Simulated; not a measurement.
# Ge2O8Cd2Se4, PBEsol: a self-consistent calculation at fixed positions

Program: an electronic-structure code (development build), plane waves with its own PAW datasets. The cell is a known structure type with other elements put in, at an estimated volume. It was generated, and needn't be a real material.

## Input

Lengths are in Å, energies in eV and positions fractional. Keys for the starting density, mixing and convergence are left out.

```yaml
crystal:
  lattice:
    - [7.249906, 0.0, 0.0]
    - [0.0, 5.972437, 0.0]
    - [0.0, 0.0, 5.601207]
  atoms:
    - { symbol: Ge, position: [0.5, 0.187, 0.001] }
    - { symbol: Ge, position: [0.0, 0.813, 0.501] }
    - { symbol: O, position: [0.5, 0.194, 0.38] }
    - { symbol: O, position: [0.0, 0.806, 0.88] }
    - { symbol: O, position: [0.286, 0.34, 0.893] }
    - { symbol: O, position: [0.214, 0.66, 0.393] }
    - { symbol: O, position: [0.714, 0.34, 0.893] }
    - { symbol: O, position: [0.786, 0.66, 0.393] }
    - { symbol: Cd, position: [0.0, 0.179, 0.0] }
    - { symbol: Cd, position: [0.5, 0.821, 0.5] }
    - { symbol: Se, position: [0.259, 0.333, 0.51] }
    - { symbol: Se, position: [0.241, 0.667, 0.01] }
    - { symbol: Se, position: [0.741, 0.333, 0.51] }
    - { symbol: Se, position: [0.759, 0.667, 0.01] }
    - { symbol: O, position: [0.0, 0.16, 0.441] }
    - { symbol: O, position: [0.5, 0.84, 0.941] }
kpoints:
  mp_grid: { grid: [3, 3, 3], shift: [0.5, 0.0, 0.5] }
magnetization:
  spin_polarized: false
scf:
  occupations: { method: fermi_dirac, width: 0.0342 }
  lower_state_search: "off"
hamiltonian:
  pseudopotentials: { kind: paw }
  xc: pbesol
basis:
  ecutwfc: 420
```

## Result

- Free energy: -51038.5502 eV per cell, -3189.9094 eV per atom (its zero depends on the PAW datasets)
- Energy extrapolated to zero smearing: -51038.5284 eV per cell
- Valence electrons: 180
- k-points at the start of the run: 8
- Spin: not polarised

Electrons near each atom are the smooth valence density's integral over a sphere (radii in Å: Ge 1.40, O 0.95, Cd 1.40, Se 1.40). The spheres may overlap, only waves up to 11 Å⁻¹ are summed, and the values aren't ionic charges.

| Atom | Electrons |
|---|---|
| Ge 1 | 13.27 |
| Ge 2 | 13.27 |
| O 3 | 5.56 |
| O 4 | 5.56 |
| O 5 | 5.60 |
| O 6 | 5.60 |
| O 7 | 5.60 |
| O 8 | 5.60 |
| Cd 9 | 18.56 |
| Cd 10 | 18.56 |
| Se 11 | 14.94 |
| Se 12 | 14.94 |
| Se 13 | 14.94 |
| Se 14 | 14.94 |
| O 15 | 5.50 |
| O 16 | 5.50 |

Long-wave Fourier components of the smooth valence density, as its integral over the cell times exp(-iG·r), in electrons:

| h k l | d, Å | Re | Im |
|---|---|---|---|
| 0 1 0 | 5.972 | -5.49 | 0.00 |
| 1 1 0 | 4.610 | 0.00 | -1.12 |
| 1 -1 0 | 4.610 | 0.00 | 1.12 |
| 1 0 1 | 4.432 | 7.07 | 0.35 |
| 1 0 -1 | 4.432 | 7.07 | -0.35 |
| 0 1 1 | 4.086 | 3.55 | -3.68 |
| 0 1 -1 | 4.086 | -3.55 | -3.68 |
| 2 0 0 | 3.625 | 5.24 | 0.00 |
| 1 1 1 | 3.559 | 2.76 | 2.01 |
| 1 1 -1 | 3.559 | 2.76 | -2.01 |
| 1 -1 1 | 3.559 | 2.76 | 2.01 |
| 1 -1 -1 | 3.559 | 2.76 | -2.01 |
| 2 1 0 | 3.099 | 57.6 | 0.00 |
| 2 -1 0 | 3.099 | 57.6 | 0.00 |

This state isn't known to be the ground state.
